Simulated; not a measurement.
# CdGe2Te4, a composed functional: a self-consistent calculation at fixed positions

Program: an electronic-structure code (development build), plane waves with its own PAW datasets. The cell is a known structure type with other elements put in, at an estimated volume. It was generated, and needn't be a real material.

## Input

Lengths are in Å, energies in eV and positions fractional. Keys for the starting density, mixing and convergence are left out.

```yaml
crystal:
  lattice:
    - [0.0, 6.081459, 0.0]
    - [6.081459, 0.0, 0.0]
    - [3.040729, 3.040729, -6.077048]
  atoms:
    - { symbol: Cd, position: [0.0, 0.0, 0.0] }
    - { symbol: Ge, position: [0.5, 0.5, 0.0] }
    - { symbol: Ge, position: [0.75, 0.25, 0.5] }
    - { symbol: Te, position: [0.37, 0.39, 0.74] }
    - { symbol: Te, position: [0.61, 0.11, 0.26] }
    - { symbol: Te, position: [0.89, 0.87, 0.74] }
    - { symbol: Te, position: [0.13, 0.63, 0.26] }
kpoints:
  mp_grid: { grid: [4, 4, 3], shift: [0.5, 0.5, 0.5] }
magnetization:
  spin_polarized: false
scf:
  occupations: { method: fermi_dirac }
  lower_state_search: "off"
hamiltonian:
  pseudopotentials: { kind: paw }
  xc:
    exchange: { pbe: { weight: 1.0, kappa: 0.867, mu: 0.1034 } }
    correlation: lyp
basis:
  ecutwfc: 420
```

## Result

- Free energy: -44102.8367 eV per cell, -6300.4052 eV per atom (its zero depends on the PAW datasets)
- Energy extrapolated to zero smearing: -44102.7545 eV per cell
- Valence electrons: 112
- k-points at the start of the run: 24
- Spin: not polarised

Electrons near each atom are the smooth valence density's integral over a sphere (radii in Å: Cd 1.40, Ge 1.40, Te 1.40). The spheres may overlap, only waves up to 11 Å⁻¹ are summed, and the values aren't ionic charges.

| Atom | Electrons |
|---|---|
| Cd 1 | 18.95 |
| Ge 2 | 12.85 |
| Ge 3 | 12.85 |
| Te 4 | 14.19 |
| Te 5 | 14.19 |
| Te 6 | 14.19 |
| Te 7 | 14.19 |

Long-wave Fourier components of the smooth valence density, as its integral over the cell times exp(-iG·r), in electrons:

| h k l | d, Å | Re | Im |
|---|---|---|---|
| 0 0 1 | 6.077 | 14.4 | 0.00 |
| 0 1 1 | 5.439 | 5.25 | 9.67 |
| 1 0 1 | 5.439 | 5.25 | -9.66 |
| 0 1 0 | 5.439 | 5.25 | -9.67 |
| 1 0 0 | 5.439 | 5.25 | 9.66 |
| 1 1 1 | 4.300 | 15.9 | 0.00 |
| 1 -1 0 | 4.300 | 15.9 | 0.00 |
| 1 1 2 | 3.510 | 35.7 | -42.3 |
| 1 1 0 | 3.510 | 35.7 | 42.3 |
| 1 -1 1 | 3.510 | 35.7 | 42.3 |
| 1 -1 -1 | 3.510 | 35.7 | -42.3 |
| 0 1 2 | 3.372 | 4.24 | -11.8 |
| 1 0 2 | 3.372 | 4.24 | 11.8 |
| 0 1 -1 | 3.372 | 4.24 | 11.8 |

This state isn't known to be the ground state.
